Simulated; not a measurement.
# PdCoF2, a composed functional: a self-consistent calculation at fixed positions

Program: an electronic-structure code (development build), plane waves with its own PAW datasets. The cell is a known structure type with other elements put in, at an estimated volume. It was generated, and needn't be a real material.

## Input

Lengths are in Å, energies in eV and positions fractional. Keys for the starting density, mixing and convergence are left out.

```yaml
crystal:
  lattice:
    - [1.469202, 2.544731, 0.0]
    - [-1.469202, 2.544731, 0.0]
    - [0.0, -1.696487, 6.155674]
  atoms:
    - { symbol: Pd, position: [0.0, 0.0, 0.0] }
    - { symbol: Co, position: [0.5, 0.5, 0.5] }
    - { symbol: F, position: [0.11215, 0.11215, 0.33645] }
    - { symbol: F, position: [0.88785, 0.88785, 0.66355] }
kpoints:
  mp_grid: { grid: [7, 7, 3], shift: [0.5, 0.5, 0.5] }
magnetization:
  spin_polarized: false
scf:
  occupations: { method: fermi_dirac }
  lower_state_search: "off"
hamiltonian:
  pseudopotentials: { kind: paw }
  xc: { exchange: rpbe, correlation: lyp }
basis:
  ecutwfc: 420
```

## Result

- Free energy: -13728.5790 eV per cell, -3432.1447 eV per atom (its zero depends on the PAW datasets)
- Energy extrapolated to zero smearing: -13728.4942 eV per cell
- Valence electrons: 49
- k-points at the start of the run: 44
- Spin: not polarised

Electrons near each atom are the smooth valence density's integral over a sphere (radii in Å: Pd 1.40, Co 1.39, F 0.96). The spheres may overlap, only waves up to 11 Å⁻¹ are summed, and the values aren't ionic charges.

| Atom | Electrons |
|---|---|
| Pd 1 | 17.25 |
| Co 2 | 17.15 |
| F 3 | 6.79 |
| F 4 | 6.79 |

Long-wave Fourier components of the smooth valence density, as its integral over the cell times exp(-iG·r), in electrons:

| h k l | d, Å | Re | Im |
|---|---|---|---|
| 0 0 1 | 6.156 | -6.21 | 0.00 |
| 0 0 2 | 3.078 | 19.7 | 0.00 |
| 1 0 0 | 2.521 | 5.83 | 0.00 |
| 0 1 0 | 2.521 | 5.83 | 0.00 |
| 1 1 -1 | 2.521 | 5.82 | 0.00 |
| 1 0 -1 | 2.453 | 22.5 | 0.00 |
| 0 1 -1 | 2.453 | 22.5 | 0.00 |
| 1 1 0 | 2.453 | 22.4 | 0.00 |
| 1 0 1 | 2.229 | 10.8 | 0.00 |
| 0 1 1 | 2.229 | 10.8 | 0.00 |
| 1 1 -2 | 2.229 | 10.8 | 0.00 |
| 1 0 -2 | 2.095 | -9.83 | 0.00 |
| 1 1 1 | 2.095 | -9.84 | 0.00 |
| 0 1 -2 | 2.095 | -9.83 | 0.00 |

This state isn't known to be the ground state.
